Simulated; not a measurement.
# GdBi2F4I, PBE +U: a self-consistent calculation at fixed positions

Program: an electronic-structure code (development build), plane waves with its own PAW datasets. The cell is a known structure type with other elements put in, then strained and with its atoms displaced. It was generated, and needn't be a real material.

## Input

Lengths are in Å, energies in eV and positions fractional. Keys for the starting density, mixing and convergence are left out.

```yaml
crystal:
  lattice:
    - [4.16594, -0.088772, -0.026202]
    - [-0.088772, 3.965024, -0.032258]
    - [-0.063927, -0.078703, 9.858639]
  atoms:
    - { symbol: Gd, position: [0.012343, 0.994177, 0.991238] }
    - { symbol: Bi, position: [0.496126, 0.507433, 0.738779] }
    - { symbol: Bi, position: [0.476747, 0.489236, 0.266245] }
    - { symbol: F, position: [0.504867, 0.002775, 0.857286] }
    - { symbol: F, position: [0.009343, 0.473201, 0.859162] }
    - { symbol: F, position: [0.480178, 0.99168, 0.147061] }
    - { symbol: F, position: [0.004727, 0.496228, 0.132557] }
    - { symbol: I, position: [0.012969, 0.003383, 0.489076] }
kpoints:
  mp_grid: { grid: [4, 5, 2], shift: [0.5, 0.5, 0.5] }
magnetization:
  spin_polarized: false
scf:
  occupations: { method: fermi_dirac }
hamiltonian:
  pseudopotentials: { kind: paw }
  xc: pbe
  hubbard:
    projectors: all-electron-ortho-atomic
    sites: [{ species: Gd, l: f, u_eff: 5.14 }]
basis:
  ecutwfc: 420
```

## Result

- Free energy: -44866.3912 eV per cell, -5608.2989 eV per atom (its zero depends on the PAW datasets)
- Energy extrapolated to zero smearing: -44866.3169 eV per cell
- Valence electrons: 93
- k-points at the start of the run: 20
- Spin: not polarised

Electrons near each atom are the smooth valence density's integral over a sphere (radii in Å: Gd 1.40, Bi 1.40, F 0.96, I 1.40). The spheres may overlap, only waves up to 11 Å⁻¹ are summed, and the values aren't ionic charges.

| Atom | Electrons |
|---|---|
| Gd 1 | 15.99 |
| Bi 2 | 12.68 |
| Bi 3 | 12.63 |
| F 4 | 6.74 |
| F 5 | 6.74 |
| F 6 | 6.72 |
| F 7 | 6.72 |
| I 8 | 15.01 |

Eigenvalues of the Hubbard occupation matrices (for one spin):

- Gd 1 4f: 0.00 0.00 0.01 0.98 0.99 0.99 0.99

Long-wave Fourier components of the smooth valence density, as its integral over the cell times exp(-iG·r), in electrons:

| h k l | d, Å | Re | Im |
|---|---|---|---|
| 0 0 1 | 9.857 | 15.7 | -0.01 |
| 0 0 2 | 4.928 | 0.54 | 4.12 |
| 1 0 0 | 4.163 | 5.46 | -4.92 |
| 0 1 0 | 3.962 | 5.28 | -0.95 |
| 1 0 -1 | 3.853 | 4.60 | -0.46 |
| 1 0 1 | 3.817 | 1.01 | -0.54 |
| 0 1 -1 | 3.697 | 1.90 | 0.54 |
| 0 1 1 | 3.655 | 1.67 | -0.28 |
| 0 0 3 | 3.286 | -14.8 | -0.85 |
| 1 0 -2 | 3.201 | 39.4 | -2.12 |
| 1 0 2 | 3.159 | 38.5 | 1.84 |
| 0 1 -2 | 3.113 | 34.8 | -1.89 |
| 0 1 2 | 3.063 | 37.0 | 2.82 |
| 1 -1 0 | 2.935 | 14.2 | 0.53 |

This state isn't known to be the ground state.
